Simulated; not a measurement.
# O6B2Sc2, PBE: a self-consistent calculation at fixed positions

Program: an electronic-structure code (development build), plane waves with its own PAW datasets. The cell is strained, with displaced atoms. It was generated, and needn't be a real material.

## Input

Lengths are in Å, energies in eV and positions fractional. Keys for the starting density, mixing and convergence are left out.

```yaml
crystal:
  lattice:
    - [4.69373, 0.037523, -0.011882]
    - [-2.314369, 4.105883, -0.014349]
    - [-2.348765, 1.331016, 5.131689]
  atoms:
    - { symbol: O, position: [0.962676, 0.755283, 0.750367] }
    - { symbol: O, position: [0.278823, 0.48432, 0.746509] }
    - { symbol: O, position: [0.548111, 0.02614, 0.762432] }
    - { symbol: O, position: [0.048644, 0.249682, 0.243149] }
    - { symbol: O, position: [0.763401, 0.557762, 0.25598] }
    - { symbol: O, position: [0.408505, 0.928362, 0.239579] }
    - { symbol: B, position: [0.242874, 0.784811, 0.731355] }
    - { symbol: B, position: [0.768071, 0.221294, 0.283091] }
    - { symbol: Sc, position: [0.016852, 0.006322, 0.005049] }
    - { symbol: Sc, position: [0.51926, 0.497388, 0.53177] }
kpoints:
  mp_grid: { grid: [5, 5, 4], shift: [0.5, 0.0, 0.5] }
magnetization:
  spin_polarized: false
scf:
  occupations: { method: fermi_dirac }
  lower_state_search: "off"
hamiltonian:
  pseudopotentials: { kind: paw }
  xc: pbe
basis:
  ecutwfc: 420
```

## Result

- Free energy: -8001.1568 eV per cell, -800.1157 eV per atom (its zero depends on the PAW datasets)
- Energy extrapolated to zero smearing: -8001.1568 eV per cell
- Valence electrons: 64
- k-points at the start of the run: 50
- Spin: not polarised

Electrons near each atom are the smooth valence density's integral over a sphere (radii in Å: O 0.95, B 1.15, Sc 1.40). The spheres may overlap, only waves up to 11 Å⁻¹ are summed, and the values aren't ionic charges.

| Atom | Electrons |
|---|---|
| O 1 | 6.02 |
| O 2 | 5.87 |
| O 3 | 5.98 |
| O 4 | 5.91 |
| O 5 | 5.77 |
| O 6 | 5.80 |
| B 7 | 5.58 |
| B 8 | 4.17 |
| Sc 9 | 10.20 |
| Sc 10 | 10.04 |

Long-wave Fourier components of the smooth valence density, as the integral over the cell of the density times exp(-iG·r), in electrons:

| h k l | d, Å | Re | Im |
|---|---|---|---|
| 0 0 1 | 5.132 | 0.25 | 1.43 |
| 0 1 0 | 3.993 | 0.54 | 2.35 |
| 1 0 0 | 3.959 | 0.42 | -1.50 |
| 1 -1 -1 | 3.918 | 0.33 | -0.24 |
| 1 0 -1 | 3.638 | 7.89 | 1.64 |
| 0 1 1 | 3.621 | 7.56 | -1.53 |
| 1 -1 0 | 3.586 | 7.09 | -1.43 |
| 0 1 -1 | 2.828 | 18.8 | 0.84 |
| 1 0 1 | 2.796 | 15.6 | -4.56 |
| 1 -1 -2 | 2.790 | 16.5 | 1.84 |
| 0 0 2 | 2.566 | -15.4 | -2.46 |
| 1 0 -2 | 2.475 | 1.36 | -0.05 |
| 0 1 2 | 2.456 | 0.40 | -0.64 |
| 1 -1 1 | 2.452 | -0.66 | 1.23 |

This state isn't known to be the ground state.
